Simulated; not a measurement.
# Si4Cu4Tb3, PBE: a self-consistent calculation at fixed positions

Program: an electronic-structure code (development build), plane waves with its own PAW datasets. The cell is strained, with displaced atoms. It was generated, and needn't be a real material.

## Input

Lengths are in Å, energies in eV and positions fractional. Keys for the starting density, mixing and convergence are left out.

```yaml
crystal:
  lattice:
    - [0.001236, 0.012576, 4.133072]
    - [-0.01999, -6.5371, -0.019909]
    - [6.854832, 3.28322, -2.05453]
  atoms:
    - { symbol: Si, position: [0.215671, 0.717179, 0.431137] }
    - { symbol: Si, position: [0.784516, 0.27753, 0.561331] }
    - { symbol: Cu, position: [0.338403, 0.151527, 0.66895] }
    - { symbol: Cu, position: [0.682201, 0.852795, 0.339913] }
    - { symbol: Cu, position: [0.320193, 0.516168, 0.664602] }
    - { symbol: Cu, position: [0.668081, 0.488096, 0.33572] }
    - { symbol: Si, position: [0.487639, 0.838047, 0.999811] }
    - { symbol: Si, position: [0.506624, 0.164819, 0.005147] }
    - { symbol: Tb, position: [0.127652, 0.121649, 0.239875] }
    - { symbol: Tb, position: [0.875473, 0.874788, 0.752224] }
    - { symbol: Tb, position: [0.991922, 0.498893, 0.000329] }
kpoints:
  mp_grid: { grid: [5, 3, 3], shift: [0.0, 0.5, 0.0] }
magnetization:
  spin_polarized: false
scf:
  occupations: { method: fermi_dirac }
  lower_state_search: "off"
hamiltonian:
  pseudopotentials: { kind: paw }
  xc: pbe
basis:
  ecutwfc: 420
```

## Result

- Free energy: -58865.4579 eV per cell, -5351.4053 eV per atom (its zero depends on the PAW datasets)
- Energy extrapolated to zero smearing: -58864.2444 eV per cell
- Valence electrons: 149
- k-points at the start of the run: 23
- Spin: not polarised

Electrons near each atom are the smooth valence density's integral over a sphere (radii in Å: Si 1.40, Cu 1.40, Tb 1.40). The spheres may overlap, only waves up to 11 Å⁻¹ are summed, and the values aren't ionic charges.

| Atom | Electrons |
|---|---|
| Si 1 | 3.48 |
| Si 2 | 3.45 |
| Cu 3 | 18.70 |
| Cu 4 | 18.74 |
| Cu 5 | 18.70 |
| Cu 6 | 18.74 |
| Si 7 | 3.78 |
| Si 8 | 3.80 |
| Tb 9 | 17.05 |
| Tb 10 | 17.02 |
| Tb 11 | 16.86 |

Long-wave Fourier components of the smooth valence density, as its integral over the cell times exp(-iG·r), in electrons:

| h k l | d, Å | Re | Im |
|---|---|---|---|
| 0 0 1 | 6.845 | -17.9 | 0.29 |
| 0 1 -1 | 5.913 | -5.05 | -1.20 |
| 0 1 0 | 5.885 | -5.23 | 0.29 |
| 1 0 0 | 3.957 | 0.32 | 0.87 |
| 1 0 -1 | 3.956 | -2.43 | -0.16 |
| 0 1 -2 | 3.753 | -0.94 | 0.95 |
| 0 1 1 | 3.731 | -1.52 | -1.40 |
| 1 -1 0 | 3.503 | 33.1 | -1.21 |
| 1 1 -1 | 3.484 | 34.1 | -1.66 |
| 0 0 2 | 3.423 | -36.8 | -0.48 |
| 0 2 -1 | 3.268 | -1.15 | 0.67 |
| 1 -1 1 | 3.123 | -23.7 | -3.25 |
| 1 -1 -1 | 3.114 | -21.5 | 0.83 |
| 1 1 -2 | 3.108 | -21.0 | -2.11 |

This state isn't known to be the ground state.
